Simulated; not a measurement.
# Pd7Re, a composed functional: a self-consistent calculation at fixed positions

Program: an electronic-structure code (development build), plane waves with its own PAW datasets. The cell is a known structure type with other elements put in, at an estimated volume. It was generated, and needn't be a real material.

## Input

Lengths are in Å, energies in eV and positions fractional. Keys for the starting density, mixing and convergence are left out.

```yaml
crystal:
  lattice:
    - [0.0, 3.881609, 3.881609]
    - [3.881609, 0.0, 3.881609]
    - [3.881609, 3.881609, 0.0]
  atoms:
    - { symbol: Pd, position: [0.5, 0.5, 0.5] }
    - { symbol: Pd, position: [0.5, 0.0, 0.0] }
    - { symbol: Pd, position: [0.5, 0.0, 0.5] }
    - { symbol: Pd, position: [0.0, 0.5, 0.5] }
    - { symbol: Pd, position: [0.0, 0.5, 0.0] }
    - { symbol: Pd, position: [0.5, 0.5, 0.0] }
    - { symbol: Pd, position: [0.0, 0.0, 0.5] }
    - { symbol: Re, position: [0.0, 0.0, 0.0] }
kpoints:
  mp_grid: { grid: [2, 2, 2], shift: [0, 0, 0] }
magnetization:
  spin_polarized: false
scf:
  occupations: { method: methfessel_paxton, width: 0.0111 }
hamiltonian:
  pseudopotentials: { kind: paw }
  xc: { exchange: pbesol, correlation: pbesol, exx: { coeff: 0.084 } }
basis:
  ecutwfc: 420
```

## Result

The hybrid ran on the mesh above. Its free energy and density were then corrected to a 4×4×4 mesh, by adding the change that a PBEsol run showed between the two meshes.

- Free energy: -59143.0622 eV per cell, -7392.8828 eV per atom (its zero depends on the PAW datasets)
- Valence electrons: 141
- k-points at the start of the run: 3
- Spin: not polarised

Electrons near each atom are the smooth valence density's integral over a sphere (radii in Å: Pd 1.40, Re 1.40). The spheres may overlap, only waves up to 11 Å⁻¹ are summed, and the values aren't ionic charges.

| Atom | Electrons |
|---|---|
| Pd 1 | 17.43 |
| Pd 2 | 17.45 |
| Pd 3 | 17.45 |
| Pd 4 | 17.45 |
| Pd 5 | 17.45 |
| Pd 6 | 17.45 |
| Pd 7 | 17.45 |
| Re 8 | 13.45 |

Long-wave Fourier components of the smooth valence density, as its integral over the cell times exp(-iG·r), in electrons:

| h k l | d, Å | Re | Im |
|---|---|---|---|
| 0 1 0 | 4.482 | -3.56 | 0.00 |
| 1 0 0 | 4.482 | -3.56 | 0.00 |
| 0 0 1 | 4.482 | -3.56 | 0.00 |
| 1 1 1 | 4.482 | -3.56 | 0.00 |
| 1 1 0 | 3.882 | -3.52 | 0.00 |
| 0 1 1 | 3.882 | -3.52 | 0.00 |
| 1 0 1 | 3.882 | -3.52 | 0.00 |
| 1 2 1 | 2.745 | -3.39 | 0.00 |
| 1 -1 0 | 2.745 | -3.39 | 0.00 |
| 2 1 1 | 2.745 | -3.39 | 0.00 |
| 0 1 -1 | 2.745 | -3.39 | 0.00 |
| 1 0 -1 | 2.745 | -3.39 | 0.00 |
| 1 1 2 | 2.745 | -3.39 | 0.00 |
| 1 2 0 | 2.341 | -3.23 | 0.00 |

This state isn't known to be the ground state.
